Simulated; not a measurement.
# Sn4Te4Ni4, a composed functional: a self-consistent calculation at fixed positions

Program: an electronic-structure code (development build), plane waves with its own PAW datasets. The cell is a known structure type with other elements put in, at an estimated volume. It was generated, and needn't be a real material.

## Input

Lengths are in Å, energies in eV and positions fractional. Keys for the starting density, mixing and convergence are left out.

```yaml
crystal:
  lattice:
    - [7.437395, 0.0, 0.0]
    - [0.0, 4.584278, 0.0]
    - [0.0, 0.0, 7.843533]
  atoms:
    - { symbol: Sn, position: [0.301, 0.25, 0.41] }
    - { symbol: Sn, position: [0.199, 0.75, 0.91] }
    - { symbol: Sn, position: [0.801, 0.25, 0.09] }
    - { symbol: Sn, position: [0.699, 0.75, 0.59] }
    - { symbol: Te, position: [0.0, 0.25, 0.7] }
    - { symbol: Te, position: [0.5, 0.75, 0.2] }
    - { symbol: Te, position: [0.5, 0.25, 0.8] }
    - { symbol: Te, position: [0.0, 0.75, 0.3] }
    - { symbol: Ni, position: [0.199, 0.25, 0.09] }
    - { symbol: Ni, position: [0.301, 0.75, 0.59] }
    - { symbol: Ni, position: [0.699, 0.25, 0.41] }
    - { symbol: Ni, position: [0.801, 0.75, 0.91] }
kpoints:
  mp_grid: { grid: [3, 4, 3], shift: [0.5, 0.0, 0.0] }
magnetization:
  spin_polarized: false
scf:
  occupations: { method: fermi_dirac }
  lower_state_search: "off"
hamiltonian:
  pseudopotentials: { kind: paw }
  xc: { exchange: r2scan, correlation: pbesol }
basis:
  ecutwfc: 500
```

## Result

- Free energy: -75602.0711 eV per cell, -6300.1726 eV per atom (its zero depends on the PAW datasets)
- Energy extrapolated to zero smearing: -75601.8999 eV per cell
- Valence electrons: 192
- k-points at the start of the run: 12
- Spin: not polarised

Electrons near each atom are the smooth valence density's integral over a sphere (radii in Å: Sn 1.40, Te 1.40, Ni 1.38). The spheres may overlap, only waves up to 11 Å⁻¹ are summed, and the values aren't ionic charges.

| Atom | Electrons |
|---|---|
| Sn 1 | 12.19 |
| Sn 2 | 12.19 |
| Sn 3 | 12.19 |
| Sn 4 | 12.19 |
| Te 5 | 14.03 |
| Te 6 | 14.03 |
| Te 7 | 14.03 |
| Te 8 | 14.03 |
| Ni 9 | 17.36 |
| Ni 10 | 17.36 |
| Ni 11 | 17.36 |
| Ni 12 | 17.36 |

Long-wave Fourier components of the smooth valence density, as its integral over the cell times exp(-iG·r), in electrons:

| h k l | d, Å | Re | Im |
|---|---|---|---|
| 1 0 1 | 5.397 | 13.3 | 0.00 |
| 1 0 -1 | 5.397 | 13.3 | 0.00 |
| 0 1 1 | 3.958 | -10.2 | 0.00 |
| 0 1 -1 | 3.958 | 10.2 | 0.00 |
| 0 0 2 | 3.922 | 5.64 | 0.00 |
| 2 0 0 | 3.719 | -34.3 | 0.00 |
| 1 1 1 | 3.494 | -17.4 | 0.00 |
| 1 1 -1 | 3.494 | -17.4 | 0.00 |
| 1 -1 1 | 3.494 | 17.4 | 0.00 |
| 1 -1 -1 | 3.494 | 17.4 | 0.00 |
| 1 0 2 | 3.469 | -18.7 | 0.00 |
| 1 0 -2 | 3.469 | 18.7 | 0.00 |
| 2 0 1 | 3.360 | -7.01 | 0.00 |
| 2 0 -1 | 3.360 | 7.01 | 0.00 |

This state isn't known to be the ground state.
